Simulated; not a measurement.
# Ga2ZnNa6, PBE: a self-consistent calculation at fixed positions

Program: an electronic-structure code (development build), plane waves with its own PAW datasets. The cell is a known structure type with other elements put in, at an estimated volume. It was generated, and needn't be a real material.

## Input

Lengths are in Å, energies in eV and positions fractional. Keys for the starting density, mixing and convergence are left out.

```yaml
crystal:
  lattice:
    - [0.0, 5.321312, 0.0]
    - [4.898586, -2.660656, 0.0]
    - [1.271493, 0.0, -8.967615]
  atoms:
    - { symbol: Ga, position: [0.14474, 0.28948, 0.75097] }
    - { symbol: Ga, position: [0.85526, 0.71052, 0.24903] }
    - { symbol: Zn, position: [0.0, 0.0, 0.0] }
    - { symbol: Na, position: [0.4703, 0.9406, 0.7247] }
    - { symbol: Na, position: [0.5297, 0.0594, 0.2753] }
    - { symbol: Na, position: [0.2926, 0.5852, 0.0705] }
    - { symbol: Na, position: [0.7074, 0.4148, 0.9295] }
    - { symbol: Na, position: [0.1736, 0.3472, 0.4092] }
    - { symbol: Na, position: [0.8264, 0.6528, 0.5908] }
kpoints:
  mp_grid: { grid: [4, 4, 2], shift: [0.0, 0.5, 0.0] }
magnetization:
  spin_polarized: false
scf:
  occupations: { method: fermi_dirac, width: 0.0234 }
  lower_state_search: "off"
hamiltonian:
  pseudopotentials: { kind: paw }
  xc: pbe
basis:
  ecutwfc: 420
```

## Result

- Free energy: -19803.6452 eV per cell, -2200.4050 eV per atom (its zero depends on the PAW datasets)
- Energy extrapolated to zero smearing: -19803.6410 eV per cell
- Valence electrons: 92
- k-points at the start of the run: 12
- Spin: not polarised

Electrons near each atom are the smooth valence density's integral over a sphere (radii in Å: Ga 1.40, Zn 1.40, Na 1.40). The spheres may overlap, only waves up to 11 Å⁻¹ are summed, and the values aren't ionic charges.

| Atom | Electrons |
|---|---|
| Ga 1 | 11.86 |
| Ga 2 | 11.86 |
| Zn 3 | 11.19 |
| Na 4 | 8.29 |
| Na 5 | 8.29 |
| Na 6 | 8.30 |
| Na 7 | 8.30 |
| Na 8 | 8.26 |
| Na 9 | 8.26 |

Long-wave Fourier components of the smooth valence density, as its integral over the cell times exp(-iG·r), in electrons:

| h k l | d, Å | Re | Im |
|---|---|---|---|
| 0 0 1 | 8.968 | 9.96 | 0.00 |
| 0 1 0 | 4.850 | -3.00 | 0.00 |
| 1 0 0 | 4.665 | 11.7 | 0.00 |
| 1 -1 0 | 4.665 | 11.7 | 0.00 |
| 0 1 1 | 4.541 | 15.7 | 0.00 |
| 0 0 2 | 4.484 | -10.3 | 0.00 |
| 1 0 1 | 4.258 | 9.14 | 0.00 |
| 1 -1 -1 | 4.258 | 9.14 | 0.00 |
| 0 1 -1 | 4.036 | -8.49 | 0.00 |
| 1 0 -1 | 4.029 | -3.26 | 0.00 |
| 1 -1 1 | 4.029 | -3.26 | 0.00 |
| 0 1 2 | 3.550 | 8.34 | 0.00 |
| 1 0 2 | 3.348 | 10.6 | 0.00 |
| 1 -1 -2 | 3.348 | 10.6 | 0.00 |

This state isn't known to be the ground state.
